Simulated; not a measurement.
# Ga14Cs2, PBE: a self-consistent calculation at fixed positions

Program: an electronic-structure code (development build), plane waves with its own PAW datasets. The cell is disordered. It was generated, and needn't be a real material.

## Input

Lengths are in Å, energies in eV and positions fractional. Keys for the starting density, mixing and convergence are left out.

```yaml
crystal:
  lattice:
    - [8.725298, 0.648802, 0.192778]
    - [0.438155, 7.611523, -0.076452]
    - [-0.656014, -1.102669, 6.075405]
  atoms:
    - { symbol: Ga, position: [0.20703, 0.200406, 0.313789] }
    - { symbol: Ga, position: [0.677192, 0.973788, 0.33131] }
    - { symbol: Ga, position: [0.945309, 0.136155, 0.610156] }
    - { symbol: Ga, position: [0.148678, 0.549868, 0.085515] }
    - { symbol: Ga, position: [0.096918, 0.889907, 0.318942] }
    - { symbol: Ga, position: [0.377527, 0.155487, 0.887956] }
    - { symbol: Ga, position: [0.912409, 0.360312, 0.035103] }
    - { symbol: Ga, position: [0.945911, 0.006542, 0.9745] }
    - { symbol: Ga, position: [0.405062, 0.558223, 0.331236] }
    - { symbol: Ga, position: [0.864553, 0.723302, 0.095728] }
    - { symbol: Ga, position: [0.667401, 0.064923, 0.766727] }
    - { symbol: Ga, position: [0.278553, 0.847819, 0.678145] }
    - { symbol: Ga, position: [0.390022, 0.888417, 0.240753] }
    - { symbol: Ga, position: [0.691012, 0.316806, 0.306923] }
    - { symbol: Cs, position: [0.978953, 0.572138, 0.572531] }
    - { symbol: Cs, position: [0.554152, 0.522246, 0.839068] }
kpoints:
  mp_grid: { grid: [2, 3, 3], shift: [0.5, 0.0, 0.5] }
magnetization:
  spin_polarized: false
scf:
  occupations: { method: fermi_dirac }
  lower_state_search: "off"
hamiltonian:
  pseudopotentials: { kind: paw }
  xc: pbe
basis:
  ecutwfc: 420
```

## Result

- Free energy: -64301.2079 eV per cell, -4018.8255 eV per atom (its zero depends on the PAW datasets)
- Energy extrapolated to zero smearing: -64301.0748 eV per cell
- Valence electrons: 200
- k-points at the start of the run: 9
- Spin: not polarised

Electrons near each atom are the smooth valence density's integral over a sphere (radii in Å: Ga 1.40, Cs 1.40). The spheres may overlap, only waves up to 11 Å⁻¹ are summed, and the values aren't ionic charges.

| Atom | Electrons |
|---|---|
| Ga 1 | 11.79 |
| Ga 2 | 11.88 |
| Ga 3 | 11.86 |
| Ga 4 | 11.94 |
| Ga 5 | 12.13 |
| Ga 6 | 11.73 |
| Ga 7 | 11.97 |
| Ga 8 | 12.00 |
| Ga 9 | 11.84 |
| Ga 10 | 12.06 |
| Ga 11 | 11.84 |
| Ga 12 | 11.79 |
| Ga 13 | 11.92 |
| Ga 14 | 11.77 |
| Cs 15 | 6.73 |
| Cs 16 | 6.72 |

Long-wave Fourier components of the smooth valence density, as its integral over the cell times exp(-iG·r), in electrons:

| h k l | d, Å | Re | Im |
|---|---|---|---|
| 1 0 0 | 8.652 | 16.2 | -3.51 |
| 0 1 0 | 7.431 | 27.7 | -4.71 |
| 0 0 1 | 6.076 | 11.9 | -32.0 |
| 1 1 0 | 5.988 | 17.0 | 2.71 |
| 1 -1 0 | 5.342 | -16.4 | 3.35 |
| 0 1 -1 | 5.192 | -22.3 | -13.0 |
| 1 0 -1 | 5.154 | 20.4 | 9.15 |
| 1 0 1 | 4.809 | 4.42 | 4.80 |
| 1 1 -1 | 4.763 | -19.9 | 7.43 |
| 0 1 1 | 4.332 | 0.63 | 10.6 |
| 2 0 0 | 4.326 | -3.17 | 16.0 |
| 1 -1 1 | 4.195 | -0.11 | -11.5 |
| 2 1 0 | 3.941 | -16.1 | 1.81 |
| 1 1 1 | 3.896 | -21.1 | 11.3 |

This state isn't known to be the ground state.
